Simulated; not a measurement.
# Sb8Sr4Zn4, a composed functional: a self-consistent calculation at fixed positions

Program: an electronic-structure code (development build), plane waves with its own PAW datasets. The cell is a slab in vacuum. It was generated, and needn't be a real material.

## Input

Lengths are in Å, energies in eV and positions fractional. Keys for the starting density, mixing and convergence are left out.

```yaml
crystal:
  lattice:
    - [6.260299, 0.0, 0.0]
    - [-2.938989, 23.794093, 0.0]
    - [0.0, 0.0, 19.92329398]
  atoms:
    - { symbol: Sb, position: [0.685861, 0.320581, 0.43340781] }
    - { symbol: Sb, position: [0.110416, 0.181241, 0.46067915] }
    - { symbol: Sb, position: [0.478916, 0.834535, 0.52741186] }
    - { symbol: Sb, position: [0.914391, 0.690682, 0.54764635] }
    - { symbol: Sb, position: [0.818671, 0.016225, 0.56813043] }
    - { symbol: Sb, position: [0.548589, 0.504777, 0.49141527] }
    - { symbol: Sb, position: [0.072122, 0.509343, 0.49453608] }
    - { symbol: Sb, position: [0.344702, 0.013732, 0.57336372] }
    - { symbol: Sr, position: [0.583396, 0.118956, 0.47268754] }
    - { symbol: Sr, position: [0.229441, 0.385521, 0.42663628] }
    - { symbol: Sr, position: [0.378495, 0.636177, 0.55500572] }
    - { symbol: Sr, position: [0.00358, 0.893494, 0.51431289] }
    - { symbol: Zn, position: [0.9247, 0.263714, 0.52676396] }
    - { symbol: Zn, position: [0.424878, 0.259578, 0.52937059] }
    - { symbol: Zn, position: [0.186047, 0.751984, 0.45779147] }
    - { symbol: Zn, position: [0.671167, 0.751062, 0.45219203] }
kpoints:
  mp_grid: { grid: [3, 1, 1], shift: [0.0, 0.5, 0.0] }
magnetization:
  spin_polarized: false
scf:
  occupations: { method: fermi_dirac }
  lower_state_search: "off"
hamiltonian:
  pseudopotentials: { kind: paw }
  xc: { exchange: { pbe: 0.64, b88: 0.36 }, correlation: pbe }
efield:
  axis: 3
  dipole_correction: true
basis:
  ecutwfc: 420
```

## Result

- Free energy: -79416.5095 eV per cell, -4963.5318 eV per atom (its zero depends on the PAW datasets)
- Energy extrapolated to zero smearing: -79416.1948 eV per cell
- Valence electrons: 208
- k-points at the start of the run: 2
- Spin: not polarised

Electrons near each atom are the smooth valence density's integral over a sphere (radii in Å: Sb 1.40, Sr 1.40, Zn 1.40). The spheres may overlap, only waves up to 11 Å⁻¹ are summed, and the values aren't ionic charges.

| Atom | Electrons |
|---|---|
| Sb 1 | 13.01 |
| Sb 2 | 13.01 |
| Sb 3 | 12.99 |
| Sb 4 | 13.02 |
| Sb 5 | 12.95 |
| Sb 6 | 12.94 |
| Sb 7 | 12.94 |
| Sb 8 | 12.96 |
| Sr 9 | 7.94 |
| Sr 10 | 7.93 |
| Sr 11 | 7.94 |
| Sr 12 | 7.93 |
| Zn 13 | 10.93 |
| Zn 14 | 10.91 |
| Zn 15 | 10.93 |
| Zn 16 | 10.89 |

Long-wave Fourier components of the smooth valence density, as the integral over the cell of the density times exp(-iG·r), in electrons:

| h k l | d, Å | Re | Im |
|---|---|---|---|
| 0 1 0 | 23.794 | 1.46 | -1.32 |
| 0 0 1 | 19.923 | -196 | 4.53 |
| 0 1 1 | 15.275 | -9.65 | 15.5 |
| 0 1 -1 | 15.275 | 9.64 | -14.4 |
| 0 2 0 | 11.897 | -22.6 | -1.31 |
| 0 2 1 | 10.214 | 31.2 | 15.7 |
| 0 2 -1 | 10.214 | 13.6 | -12.6 |
| 0 0 2 | 9.962 | 164 | -7.88 |
| 0 1 2 | 9.189 | 12.7 | -24.2 |
| 0 1 -2 | 9.189 | -20.4 | 26.9 |
| 0 3 0 | 7.931 | 4.95 | -4.64 |
| 0 2 2 | 7.638 | -36.1 | -26.1 |
| 0 2 -2 | 7.638 | -6.91 | 22.3 |
| 0 3 1 | 7.369 | -9.15 | 16.3 |

This state isn't known to be the ground state.
